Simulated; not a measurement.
# Hf4Si4Pd4, PBE with spin-orbit coupling: a self-consistent calculation at fixed positions

Program: an electronic-structure code (development build), plane waves with its own PAW datasets. The cell is strained, with displaced atoms. It was generated, and needn't be a real material.

## Input

Lengths are in Å, energies in eV and positions fractional. Keys for the starting density, mixing and convergence are left out.

```yaml
crystal:
  lattice:
    - [6.675084, -0.090222, -0.081353]
    - [-0.053199, 3.985263, 0.029013]
    - [-0.093674, 0.056655, 7.771631]
  atoms:
    - { symbol: Hf, position: [0.039056, 0.326059, 0.188624] }
    - { symbol: Hf, position: [0.484266, 0.813629, 0.672722] }
    - { symbol: Hf, position: [0.5347, 0.162416, 0.318401] }
    - { symbol: Hf, position: [0.983955, 0.795681, 0.856447] }
    - { symbol: Si, position: [0.769962, 0.22584, 0.629719] }
    - { symbol: Si, position: [0.747356, 0.707109, 0.160925] }
    - { symbol: Si, position: [0.257675, 0.333174, 0.879818] }
    - { symbol: Si, position: [0.206552, 0.787131, 0.339689] }
    - { symbol: Pd, position: [0.119434, 0.254424, 0.577343] }
    - { symbol: Pd, position: [0.341603, 0.77812, 0.013274] }
    - { symbol: Pd, position: [0.663001, 0.276493, 0.934588] }
    - { symbol: Pd, position: [0.875905, 0.780269, 0.473199] }
kpoints:
  mp_grid: { grid: [3, 5, 3], shift: [0.5, 0.0, 0.0] }
magnetization:
  noncollinear: true
  spin_orbit: true
scf:
  occupations: { method: fermi_dirac }
hamiltonian:
  pseudopotentials: { kind: paw_fr }
  xc: pbe
basis:
  ecutwfc: 420
```

## Result

- Free energy: -93409.9601 eV per cell, -7784.1633 eV per atom (its zero depends on the PAW datasets)
- Energy extrapolated to zero smearing: -93409.8891 eV per cell
- Valence electrons: 192
- k-points at the start of the run: 23
- Spin: spinor wavefunctions, with every site's spin moment under 0.01 μB

Electrons near each atom are the smooth valence density's integral over a sphere (radii in Å: Hf 1.40, Si 1.40, Pd 1.40). The spheres may overlap, only waves up to 11 Å⁻¹ are summed, and the values aren't ionic charges.

| Atom | Electrons |
|---|---|
| Hf 1 | 24.15 |
| Hf 2 | 23.88 |
| Hf 3 | 23.91 |
| Hf 4 | 23.96 |
| Si 5 | 3.90 |
| Si 6 | 3.61 |
| Si 7 | 4.04 |
| Si 8 | 3.68 |
| Pd 9 | 17.49 |
| Pd 10 | 17.69 |
| Pd 11 | 17.39 |
| Pd 12 | 17.63 |

Long-wave Fourier components of the smooth valence density, as the integral over the cell of the density times exp(-iG·r), in electrons:

| h k l | d, Å | Re | Im |
|---|---|---|---|
| 0 0 1 | 7.769 | 3.58 | 5.33 |
| 1 0 0 | 6.672 | 7.12 | 0.11 |
| 1 0 -1 | 5.123 | 4.24 | -2.79 |
| 1 0 1 | 5.003 | 4.08 | -6.67 |
| 0 1 0 | 3.984 | 16.5 | 2.67 |
| 0 0 2 | 3.885 | -1.38 | 5.17 |
| 0 1 1 | 3.565 | -52.1 | 11.6 |
| 0 1 -1 | 3.525 | 30.5 | -4.46 |
| 1 -1 0 | 3.461 | -22.0 | 2.98 |
| 1 0 -2 | 3.393 | 31.1 | 2.83 |
| 1 1 0 | 3.381 | -15.3 | 2.23 |
| 2 0 0 | 3.336 | 54.1 | -9.33 |
| 1 0 2 | 3.323 | -16.3 | 0.10 |
| 1 -1 -1 | 3.191 | -22.1 | -21.4 |

This state isn't known to be the ground state.
